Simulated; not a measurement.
# S2CuSc, PBE with spin-orbit coupling: a self-consistent calculation at fixed positions

Program: an electronic-structure code (development build), plane waves with its own PAW datasets. The cell is strained, with displaced atoms. It was generated, and needn't be a real material.

## Input

Lengths are in Å, energies in eV and positions fractional. Keys for the starting density, mixing and convergence are left out.

```yaml
crystal:
  lattice:
    - [1.910476, 3.284622, 0.008695]
    - [-1.883246, 3.268901, -0.005091]
    - [0.022517, 0.003399, 6.27655]
  atoms:
    - { symbol: S, position: [0.354817, 0.38524, 0.792571] }
    - { symbol: S, position: [0.607246, 0.722474, 0.240233] }
    - { symbol: Cu, position: [0.36164, 0.361151, 0.388341], spin: 1, spin_axis: [0.00359, 0.00054, 0.99999] }
    - { symbol: Sc, position: [0.017298, 0.023129, 0.019712] }
kpoints:
  mp_grid: { grid: [6, 6, 3], shift: [0.5, 0.0, 0.5] }
magnetization:
  noncollinear: true
  spin_orbit: true
scf:
  occupations: { method: cold, width: 0.0675 }
hamiltonian:
  pseudopotentials: { kind: paw_fr }
  xc: pbe
basis:
  ecutwfc: 420
```

## Result

- Free energy: -10570.2667 eV per cell, -2642.5667 eV per atom (its zero depends on the PAW datasets)
- Energy extrapolated to zero smearing: -10570.2667 eV per cell
- Valence electrons: 42
- k-points at the start of the run: 108
- Spin: spinor wavefunctions, with every site's spin moment under 0.01 μB

Electrons near each atom are the smooth valence density's integral over a sphere (radii in Å: S 1.32, Cu 1.40, Sc 1.40). The spheres may overlap, only waves up to 11 Å⁻¹ are summed, and the values aren't ionic charges.

| Atom | Electrons |
|---|---|
| S 1 | 5.35 |
| S 2 | 5.59 |
| Cu 3 | 18.56 |
| Sc 4 | 9.64 |

Long-wave Fourier components of the smooth valence density, as the integral over the cell of the density times exp(-iG·r), in electrons:

| h k l | d, Å | Re | Im |
|---|---|---|---|
| 0 0 1 | 6.276 | -2.60 | -12.6 |
| 1 0 0 | 3.295 | -7.38 | -12.8 |
| 1 1 0 | 3.277 | 2.31 | 13.5 |
| 0 1 0 | 3.271 | -5.86 | -11.5 |
| 0 0 2 | 3.138 | 3.50 | 14.1 |
| 1 0 1 | 2.926 | 8.85 | 13.0 |
| 1 0 -1 | 2.909 | 16.3 | 1.47 |
| 0 1 -1 | 2.908 | 15.7 | 3.40 |
| 1 1 1 | 2.906 | 11.9 | -9.90 |
| 1 1 -1 | 2.903 | 3.25 | -13.6 |
| 0 1 1 | 2.894 | 9.25 | 11.0 |
| 1 0 2 | 2.280 | 15.1 | -11.5 |
| 0 1 -2 | 2.271 | -5.62 | 6.81 |
| 1 1 2 | 2.268 | -8.53 | -2.25 |

This state isn't known to be the ground state.
